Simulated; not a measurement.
# Cd2P2S6, r2SCAN: a self-consistent calculation at fixed positions

Program: an electronic-structure code (development build), plane waves with its own PAW datasets. The cell is strained, with displaced atoms. It was generated, and needn't be a real material. It carries a charge of -1 e.

## Input

Lengths are in Å, energies in eV and positions fractional. Keys for the starting density, mixing and convergence are left out.

```yaml
crystal:
  lattice:
    - [3.171413, 5.637591, -0.030211]
    - [-3.140127, 5.619528, -0.000643]
    - [-3.181419, 1.848557, 6.619126]
  atoms:
    - { symbol: Cd, position: [0.324554, 0.315998, 0.987403] }
    - { symbol: Cd, position: [0.66269, 0.651915, 0.017826] }
    - { symbol: P, position: [0.051888, 0.874206, 0.168996] }
    - { symbol: P, position: [0.949338, 0.122577, 0.842312] }
    - { symbol: S, position: [0.811365, 0.09117, 0.308711] }
    - { symbol: S, position: [0.065264, 0.524995, 0.237479] }
    - { symbol: S, position: [0.423174, 0.789672, 0.298035] }
    - { symbol: S, position: [0.268454, 0.844109, 0.761858] }
    - { symbol: S, position: [0.902625, 0.492474, 0.74122] }
    - { symbol: S, position: [0.596051, 0.163603, 0.735066] }
kpoints:
  mp_grid: { grid: [4, 4, 3], shift: [0.0, 0.5, 0.5] }
magnetization:
  spin_polarized: false
scf:
  occupations: { method: cold, width: 0.0174 }
  lower_state_search: "off"
hamiltonian:
  pseudopotentials: { kind: paw }
  xc: r2scan
total_charge: -1
basis:
  ecutwfc: 500
```

## Result

- Free energy: -23485.9242 eV per cell, -2348.5924 eV per atom (its zero depends on the PAW datasets)
- Energy extrapolated to zero smearing: -23485.9240 eV per cell
- Valence electrons: 87
- k-points at the start of the run: 24
- Spin: not polarised

Electrons near each atom are the smooth valence density's integral over a sphere (radii in Å: Cd 1.40, P 1.39, S 1.32). The spheres may overlap, only waves up to 11 Å⁻¹ are summed, and the values aren't ionic charges.

| Atom | Electrons |
|---|---|
| Cd 1 | 18.57 |
| Cd 2 | 18.66 |
| P 3 | 5.19 |
| P 4 | 5.13 |
| S 5 | 5.33 |
| S 6 | 5.47 |
| S 7 | 5.24 |
| S 8 | 5.33 |
| S 9 | 5.47 |
| S 10 | 5.28 |

Long-wave Fourier components of the smooth valence density, as the integral over the cell of the density times exp(-iG·r), in electrons:

| h k l | d, Å | Re | Im |
|---|---|---|---|
| 0 0 1 | 6.609 | 36.7 | -0.20 |
| 1 1 0 | 5.422 | -10.4 | -3.07 |
| 1 0 0 | 5.301 | -9.02 | 0.24 |
| 0 1 1 | 5.300 | -6.15 | -0.86 |
| 1 1 1 | 4.883 | -14.3 | -3.09 |
| 1 0 -1 | 4.844 | -12.6 | -0.21 |
| 0 1 0 | 4.793 | -11.0 | 0.63 |
| 1 1 -1 | 3.730 | -15.2 | -1.58 |
| 0 1 2 | 3.690 | -9.52 | 1.00 |
| 1 0 1 | 3.668 | -10.6 | -3.43 |
| 0 0 2 | 3.305 | 9.50 | 2.09 |
| 1 0 -2 | 3.237 | -19.3 | -0.62 |
| 1 1 2 | 3.233 | -17.5 | 1.17 |
| 2 1 0 | 3.233 | 22.4 | 5.44 |

This state isn't known to be the ground state.
